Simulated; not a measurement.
# Pt2Ba2, PBE: a self-consistent calculation at fixed positions

Program: an electronic-structure code (development build), plane waves with its own PAW datasets. The cell matches entry 4113101 of the Crystallography Open Database, at 0.974 times its volume per atom.

## Input

Lengths are in Å, energies in eV and positions fractional. Keys for the starting density, mixing and convergence are left out.

```yaml
crystal:
  lattice:
    - [2.506384, 4.341184, 0.0]
    - [-2.506384, 4.341184, 0.0]
    - [0.0, 0.0, 5.372593]
  atoms:
    - { symbol: Pt, position: [0.0, 0.0, 0.0] }
    - { symbol: Pt, position: [0.0, 0.0, 0.5] }
    - { symbol: Ba, position: [0.3333, 0.3334, 0.25] }
    - { symbol: Ba, position: [0.6666, 0.6667, 0.75] }
kpoints:
  mp_grid: { grid: [4, 4, 4], shift: [0.0, 0.0, 0.5] }
magnetization:
  spin_polarized: false
scf:
  occupations: { method: fermi_dirac }
  lower_state_search: "off"
hamiltonian:
  pseudopotentials: { kind: paw }
  xc: pbe
basis:
  ecutwfc: 420
```

## Result

- Free energy: -36948.2590 eV per cell, -9237.0647 eV per atom (its zero depends on the PAW datasets)
- Energy extrapolated to zero smearing: -36948.2290 eV per cell
- Valence electrons: 56
- k-points at the start of the run: 14
- Spin: not polarised

Electrons near each atom are the smooth valence density's integral over a sphere (radii in Å: Pt 1.40, Ba 1.40). The spheres may overlap, only waves up to 11 Å⁻¹ are summed, and the values aren't ionic charges.

| Atom | Electrons |
|---|---|
| Pt 1 | 17.02 |
| Pt 2 | 17.02 |
| Ba 3 | 7.44 |
| Ba 4 | 7.44 |

Long-wave Fourier components of the smooth valence density, as its integral over the cell times exp(-iG·r), in electrons:

| h k l | d, Å | Re | Im |
|---|---|---|---|
| 0 1 0 | 4.341 | 22.6 | 0.00 |
| 1 0 0 | 4.341 | 22.6 | 0.00 |
| 1 1 0 | 4.341 | 22.6 | 0.00 |
| 0 1 1 | 3.377 | -7.25 | 0.00 |
| 0 1 -1 | 3.377 | 7.25 | 0.00 |
| 1 0 1 | 3.377 | -7.25 | 0.00 |
| 1 0 -1 | 3.377 | 7.25 | 0.00 |
| 1 1 1 | 3.377 | 7.25 | 0.00 |
| 1 1 -1 | 3.377 | -7.25 | 0.00 |
| 0 0 2 | 2.686 | 13.9 | 0.00 |
| 1 -1 0 | 2.506 | 22.3 | 0.00 |
| 1 2 0 | 2.506 | 22.3 | 0.00 |
| 2 1 0 | 2.506 | 22.3 | 0.00 |
| 0 1 2 | 2.284 | 17.5 | 0.00 |

This state isn't known to be the ground state.
